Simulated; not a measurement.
# Nd2Rb2O4, PBEsol: a self-consistent calculation at fixed positions

Program: an electronic-structure code (development build), plane waves with its own PAW datasets. The cell is a slab in vacuum. It was generated, and needn't be a real material.

## Input

Lengths are in Å, energies in eV and positions fractional. Keys for the starting density, mixing and convergence are left out.

```yaml
crystal:
  lattice:
    - [3.703684, 0.0, 0.0]
    - [-1.759059, -6.778969, 0.0]
    - [0.0, 0.0, 22.77251603]
  atoms:
    - { symbol: Nd, position: [0.819213, 0.464408, 0.44088471], spin: 3.0 }
    - { symbol: Nd, position: [0.236584, 0.374952, 0.58604467], spin: 3.0 }
    - { symbol: Rb, position: [0.078033, 0.988932, 0.37325696] }
    - { symbol: Rb, position: [0.527863, 0.907656, 0.51195135] }
    - { symbol: O, position: [0.409279, 0.641019, 0.40896166] }
    - { symbol: O, position: [0.87149, 0.553146, 0.54155194] }
    - { symbol: O, position: [0.228048, 0.27862, 0.48466129] }
    - { symbol: O, position: [0.718301, 0.199873, 0.62674305] }
kpoints:
  mp_grid: { grid: [5, 3, 1], shift: [0.0, 0.5, 0.0] }
magnetization:
  spin_polarized: true
scf:
  occupations: { method: fermi_dirac }
hamiltonian:
  pseudopotentials: { kind: paw }
  xc: pbesol
efield:
  axis: 3
  dipole_correction: true
basis:
  ecutwfc: 420
```

## Result

- Free energy: -23155.2498 eV per cell, -2894.4062 eV per atom (its zero depends on the PAW datasets)
- Energy extrapolated to zero smearing: -23155.0769 eV per cell
- Valence electrons: 70
- k-points at the start of the run: 8
- Spin: collinear
- Total spin moment of the cell: about 5.8 μB

Electrons near each atom are the smooth valence density's integral over a sphere (radii in Å: Nd 1.40, Rb 1.40, O 0.95). The spheres may overlap, only waves up to 11 Å⁻¹ are summed, and the values aren't ionic charges. The spin moments are the program's own, from other spheres that don't overlap.

| Atom | Electrons | Spin moment, μB |
|---|---|---|
| Nd 1 | 11.60 | 2.88 |
| Nd 2 | 11.57 | 2.72 |
| Rb 3 | 7.45 | 0.02 |
| Rb 4 | 7.46 | 0.00 |
| O 5 | 5.56 | -0.07 |
| O 6 | 5.57 | -0.10 |
| O 7 | 5.55 | -0.08 |
| O 8 | 5.49 | -0.22 |

Long-wave Fourier components of the smooth valence density, as its integral over the cell times exp(-iG·r), in electrons:

| h k l | d, Å | Re | Im |
|---|---|---|---|
| 0 0 1 | 22.773 | -60.6 | -1.48 |
| 0 0 2 | 11.386 | 37.2 | 2.06 |
| 0 0 3 | 7.591 | -11.3 | -1.78 |
| 0 1 0 | 6.779 | -14.5 | -11.2 |
| 0 1 1 | 6.497 | 23.2 | 6.32 |
| 0 1 -1 | 6.497 | 5.62 | 11.6 |
| 0 1 2 | 5.825 | -26.0 | -0.73 |
| 0 1 -2 | 5.825 | -0.48 | -6.45 |
| 0 0 4 | 5.693 | -6.66 | 1.33 |
| 0 1 3 | 5.056 | 18.9 | -2.00 |
| 0 1 -3 | 5.056 | -0.81 | -1.57 |
| 0 0 5 | 4.554 | 12.4 | -1.14 |
| 0 1 4 | 4.360 | -3.03 | 0.84 |
| 0 1 -4 | 4.360 | 0.57 | 8.08 |

This state isn't known to be the ground state. An open f shell has many self-consistent states, and a run often ends in a higher one.
